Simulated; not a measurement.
# BaGd2NiF5, a composed functional: a self-consistent calculation at fixed positions

Program: an electronic-structure code (development build), plane waves with its own PAW datasets. The cell is a known structure type with other elements put in, at an estimated volume. It was generated, and needn't be a real material.

## Input

Lengths are in Å, energies in eV and positions fractional. Keys for the starting density, mixing and convergence are left out.

```yaml
crystal:
  lattice:
    - [0.0, 6.011673, 0.0]
    - [3.905318, 0.0, 0.0]
    - [1.952659, 3.005836, -5.920899]
  atoms:
    - { symbol: Ba, position: [0.0, 0.0, 0.0] }
    - { symbol: Gd, position: [0.7027, 0.2027, 0.5946] }
    - { symbol: Gd, position: [0.2973, 0.7973, 0.4054] }
    - { symbol: Ni, position: [0.5, 0.5, 0.0] }
    - { symbol: F, position: [0.106, 0.351, 0.298] }
    - { symbol: F, position: [0.596, 0.351, 0.298] }
    - { symbol: F, position: [0.894, 0.649, 0.702] }
    - { symbol: F, position: [0.404, 0.649, 0.702] }
    - { symbol: F, position: [0.5, 0.0, 0.0] }
kpoints:
  mp_grid: { grid: [4, 5, 3], shift: [0.5, 0.5, 0.0] }
magnetization:
  spin_polarized: false
scf:
  occupations: { method: fermi_dirac }
  lower_state_search: "off"
hamiltonian:
  pseudopotentials: { kind: paw }
  xc:
    exchange: { pbe: { weight: 1.0, kappa: 1.145, mu: 0.2792 } }
    correlation: pbe
basis:
  ecutwfc: 420
```

## Result

- Free energy: -34775.4334 eV per cell, -3863.9370 eV per atom (its zero depends on the PAW datasets)
- Energy extrapolated to zero smearing: -34774.8039 eV per cell
- Valence electrons: 99
- k-points at the start of the run: 30
- Spin: not polarised

Electrons near each atom are the smooth valence density's integral over a sphere (radii in Å: Ba 1.40, Gd 1.40, Ni 1.38, F 0.96). The spheres may overlap, only waves up to 11 Å⁻¹ are summed, and the values aren't ionic charges.

| Atom | Electrons |
|---|---|
| Ba 1 | 7.43 |
| Gd 2 | 15.98 |
| Gd 3 | 15.98 |
| Ni 4 | 17.79 |
| F 5 | 6.73 |
| F 6 | 6.73 |
| F 7 | 6.73 |
| F 8 | 6.73 |
| F 9 | 6.79 |

Long-wave Fourier components of the smooth valence density, as its integral over the cell times exp(-iG·r), in electrons:

| h k l | d, Å | Re | Im |
|---|---|---|---|
| 0 0 1 | 5.921 | -2.76 | 0.00 |
| 1 0 0 | 5.361 | -25.1 | 0.00 |
| 1 0 1 | 5.361 | -25.1 | 0.00 |
| 0 1 0 | 3.709 | -11.2 | 0.00 |
| 0 1 1 | 3.709 | -11.2 | 0.00 |
| 1 0 -1 | 3.300 | 2.43 | 0.00 |
| 1 0 2 | 3.300 | 2.43 | 0.00 |
| 1 1 1 | 3.275 | -9.34 | 0.00 |
| 1 -1 0 | 3.275 | -9.34 | 0.00 |
| 2 0 1 | 3.006 | 22.2 | 0.00 |
| 0 0 2 | 2.960 | 12.3 | 0.00 |
| 1 1 0 | 2.866 | 28.1 | 0.00 |
| 1 1 2 | 2.866 | 28.1 | 0.00 |
| 1 -1 1 | 2.866 | 28.1 | 0.00 |

A later search on this cell and these settings reached a state 7.7 meV per atom lower, so the state above isn't the ground state.
